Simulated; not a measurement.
# Ba2FeMoO6, r2SCAN +U: a self-consistent calculation at fixed positions

Program: an electronic-structure code (development build), plane waves with its own PAW datasets. The cell is strained, with displaced atoms. It was generated, and needn't be a real material.

## Input

Lengths are in Å, energies in eV and positions fractional. Keys for the starting density, mixing and convergence are left out.

```yaml
crystal:
  lattice:
    - [0.04953, 3.977761, 3.937085]
    - [4.09483, 0.040348, 3.946267]
    - [4.070226, 3.962339, 0.064952]
  atoms:
    - { symbol: Ba, position: [0.26586, 0.256301, 0.237644] }
    - { symbol: Ba, position: [0.754597, 0.797674, 0.737705] }
    - { symbol: Fe, position: [0.488088, 0.517397, 0.511588] }
    - { symbol: Mo, position: [0.036542, 0.984994, 0.98613] }
    - { symbol: O, position: [0.757012, 0.240462, 0.225191] }
    - { symbol: O, position: [0.25214, 0.778993, 0.220577] }
    - { symbol: O, position: [0.253839, 0.765867, 0.736192] }
    - { symbol: O, position: [0.741015, 0.212413, 0.785497] }
    - { symbol: O, position: [0.219727, 0.243335, 0.779361] }
    - { symbol: O, position: [0.772082, 0.764613, 0.223307] }
kpoints:
  mp_grid: { grid: [4, 4, 4], shift: [0.0, 0.5, 0.0] }
magnetization:
  spin_polarized: true
scf:
  occupations: { method: fermi_dirac, width: 0.0142 }
hamiltonian:
  pseudopotentials: { kind: paw }
  xc: r2scan
  hubbard:
    projectors: all-electron-ortho-atomic
    sites:
      - { species: Fe, l: d, u_eff: 2.78 }
      - { species: Mo, l: d, u_eff: 2.38 }
      - { species: O, l: p, u_eff: 0.0 }
    v: [{ species: [Fe, O], l: [d, p], v: 0.44, r_cut: 2.306 }]
basis:
  ecutwfc: 500
```

## Result

- Free energy: -24798.7486 eV per cell, -2479.8749 eV per atom (its zero depends on the PAW datasets)
- Energy extrapolated to zero smearing: -24798.7486 eV per cell
- Valence electrons: 86
- k-points at the start of the run: 32
- Spin: collinear
- Total spin moment of the cell: about 4.0 μB

Electrons near each atom are the smooth valence density's integral over a sphere (radii in Å: Ba 1.40, Fe 1.40, Mo 1.40, O 0.95). The spheres may overlap, only waves up to 11 Å⁻¹ are summed, and the values aren't ionic charges. The spin moments are the program's own, from other spheres that don't overlap.

| Atom | Electrons | Spin moment, μB |
|---|---|---|
| Ba 1 | 7.46 | 0.00 |
| Ba 2 | 7.48 | 0.00 |
| Fe 3 | 15.63 | 3.37 |
| Mo 4 | 14.33 | -0.01 |
| O 5 | 5.74 | 0.03 |
| O 6 | 5.87 | 0.04 |
| O 7 | 5.84 | 0.05 |
| O 8 | 5.80 | 0.06 |
| O 9 | 5.90 | 0.03 |
| O 10 | 5.80 | 0.05 |

Long-wave Fourier components of the smooth valence density, as its integral over the cell times exp(-iG·r), in electrons:

| h k l | d, Å | Re | Im |
|---|---|---|---|
| 1 1 1 | 4.645 | -2.96 | 1.25 |
| 0 1 0 | 4.582 | 2.23 | 2.11 |
| 1 0 0 | 4.569 | -2.37 | -3.02 |
| 0 0 1 | 4.544 | 1.27 | 1.79 |
| 0 1 1 | 4.057 | 21.9 | -0.95 |
| 1 0 1 | 3.950 | 22.2 | -0.40 |
| 1 1 0 | 3.908 | 22.3 | 0.60 |
| 1 2 1 | 2.841 | 14.6 | -3.61 |
| 1 1 2 | 2.839 | 15.4 | -4.05 |
| 1 -1 0 | 2.821 | 14.7 | 0.98 |
| 2 1 1 | 2.798 | 15.0 | -3.88 |
| 1 0 -1 | 2.789 | 14.9 | 0.01 |
| 0 1 -1 | 2.759 | 15.4 | -3.18 |
| 1 2 2 | 2.452 | -5.20 | 3.17 |

This state isn't known to be the ground state.
